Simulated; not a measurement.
# Co5Dy, PBE: a self-consistent calculation at fixed positions

Program: an electronic-structure code (development build), plane waves with its own PAW datasets. The cell matches entry 1525429 of the Crystallography Open Database, at 0.970 times its volume per atom.

## Input

Lengths are in Å, energies in eV and positions fractional. Keys for the starting density, mixing and convergence are left out.

```yaml
crystal:
  lattice:
    - [4.84697604, 0.0, 0.0]
    - [-2.42348802, 4.19760794, 0.0]
    - [0.0, 0.0, 3.96606759]
  atoms:
    - { symbol: Co, position: [0.5, 0.0, 0.5] }
    - { symbol: Co, position: [0.5, 0.5, 0.5] }
    - { symbol: Co, position: [0.0, 0.5, 0.5] }
    - { symbol: Co, position: [0.3333, 0.6667, 0.0] }
    - { symbol: Co, position: [0.6666, 0.3333, 0.0] }
    - { symbol: Dy, position: [0.0, 0.0, 0.0] }
kpoints:
  mp_grid: { grid: [4, 4, 5], shift: [0.0, 0.0, 0.5] }
magnetization:
  spin_polarized: true
scf:
  occupations: { method: fermi_dirac }
hamiltonian:
  pseudopotentials: { kind: paw }
  xc: pbe
basis:
  ecutwfc: 420
```

## Result

- Free energy: -36236.8500 eV per cell, -6039.4750 eV per atom (its zero depends on the PAW datasets)
- Energy extrapolated to zero smearing: -36236.6740 eV per cell
- Valence electrons: 105
- k-points at the start of the run: 42 (the crystal's symmetry wasn't imposed)
- Spin: collinear
- Total spin moment of the cell: about 12.1 μB

Electrons near each atom are the smooth valence density's integral over a sphere (radii in Å: Co 1.39, Dy 1.40). The spheres may overlap, only waves up to 11 Å⁻¹ are summed, and the values aren't ionic charges. The spin moments are the program's own, from other spheres that don't overlap.

| Atom | Electrons | Spin moment, μB |
|---|---|---|
| Co 1 | 17.03 | 1.59 |
| Co 2 | 17.03 | 1.59 |
| Co 3 | 17.03 | 1.59 |
| Co 4 | 17.00 | 1.56 |
| Co 5 | 17.00 | 1.56 |
| Dy 6 | 17.95 | 4.67 |

Long-wave Fourier components of the smooth valence density, as its integral over the cell times exp(-iG·r), in electrons:

| h k l | d, Å | Re | Im |
|---|---|---|---|
| 0 1 0 | 4.198 | -13.5 | 0.00 |
| 1 0 0 | 4.198 | -13.5 | 0.00 |
| 1 -1 0 | 4.198 | -13.5 | 0.00 |
| 0 0 1 | 3.966 | 0.78 | 0.00 |
| 0 1 1 | 2.883 | 12.2 | 0.00 |
| 0 1 -1 | 2.883 | 12.2 | 0.00 |
| 1 0 1 | 2.883 | 12.2 | 0.00 |
| 1 0 -1 | 2.883 | 12.2 | 0.00 |
| 1 -1 1 | 2.883 | 12.2 | 0.00 |
| 1 -1 -1 | 2.883 | 12.2 | 0.00 |
| 1 1 0 | 2.424 | 21.5 | 0.01 |
| 1 -2 0 | 2.424 | 21.5 | 0.01 |
| 2 -1 0 | 2.424 | 21.5 | 0.01 |
| 0 2 0 | 2.099 | 28.8 | 0.00 |

This state isn't known to be the ground state. An open f shell has many self-consistent states, and a run often ends in a higher one.
